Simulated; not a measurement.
# Co4La4, PBE: a self-consistent calculation at fixed positions

Program: an electronic-structure code (development build), plane waves with its own PAW datasets. The cell is disordered. It was generated, and needn't be a real material.

## Input

Lengths are in Å, energies in eV and positions fractional. Keys for the starting density, mixing and convergence are left out.

```yaml
crystal:
  lattice:
    - [6.653424, -0.460359, -2.021412]
    - [-0.264284, 4.923897, 0.041028]
    - [-0.774844, -0.495222, 5.962241]
  atoms:
    - { symbol: Co, position: [0.343127, 0.113245, 0.704851] }
    - { symbol: Co, position: [0.366945, 0.490142, 0.967355] }
    - { symbol: Co, position: [0.13866, 0.694909, 0.669678] }
    - { symbol: Co, position: [0.96644, 0.261967, 0.748903] }
    - { symbol: La, position: [0.852133, 0.75617, 0.886426] }
    - { symbol: La, position: [0.493594, 0.904367, 0.377012] }
    - { symbol: La, position: [0.755257, 0.451866, 0.305186] }
    - { symbol: La, position: [0.16772, 0.329641, 0.260089] }
kpoints:
  mp_grid: { grid: [3, 4, 4], shift: [0.0, 0.0, 0.0] }
magnetization:
  spin_polarized: false
scf:
  occupations: { method: methfessel_paxton, width: 0.0455 }
  lower_state_search: "off"
hamiltonian:
  pseudopotentials: { kind: paw }
  xc: pbe
basis:
  ecutwfc: 420
```

## Result

- Free energy: -45500.5685 eV per cell, -5687.5711 eV per atom (its zero depends on the PAW datasets)
- Energy extrapolated to zero smearing: -45500.5684 eV per cell
- Valence electrons: 112
- k-points at the start of the run: 26
- Spin: not polarised

Electrons near each atom are the smooth valence density's integral over a sphere (radii in Å: Co 1.39, La 1.40). The spheres may overlap, only waves up to 11 Å⁻¹ are summed, and the values aren't ionic charges.

| Atom | Electrons |
|---|---|
| Co 1 | 16.49 |
| Co 2 | 16.77 |
| Co 3 | 16.67 |
| Co 4 | 16.62 |
| La 5 | 8.39 |
| La 6 | 8.44 |
| La 7 | 8.55 |
| La 8 | 8.50 |

Long-wave Fourier components of the smooth valence density, as its integral over the cell times exp(-iG·r), in electrons:

| h k l | d, Å | Re | Im |
|---|---|---|---|
| 1 0 0 | 6.293 | 7.39 | -26.1 |
| 0 0 1 | 5.474 | 0.30 | 31.4 |
| 1 0 -1 | 5.385 | -21.8 | -17.1 |
| 0 1 0 | 4.856 | -14.1 | -8.89 |
| 1 -1 0 | 4.183 | -4.44 | 3.79 |
| 0 1 -1 | 3.886 | -19.0 | -8.68 |
| 1 -1 -1 | 3.629 | 16.4 | 19.5 |
| 1 1 -1 | 3.584 | 13.1 | 11.1 |
| 1 1 0 | 3.577 | -8.00 | 0.28 |
| 1 0 1 | 3.476 | 11.0 | 14.8 |
| 0 1 1 | 3.424 | -10.8 | 4.34 |
| 2 0 -1 | 3.408 | 13.7 | 11.7 |
| 2 0 0 | 3.146 | -0.09 | 18.5 |
| 1 -1 1 | 3.084 | 24.7 | 5.19 |

This state isn't known to be the ground state.
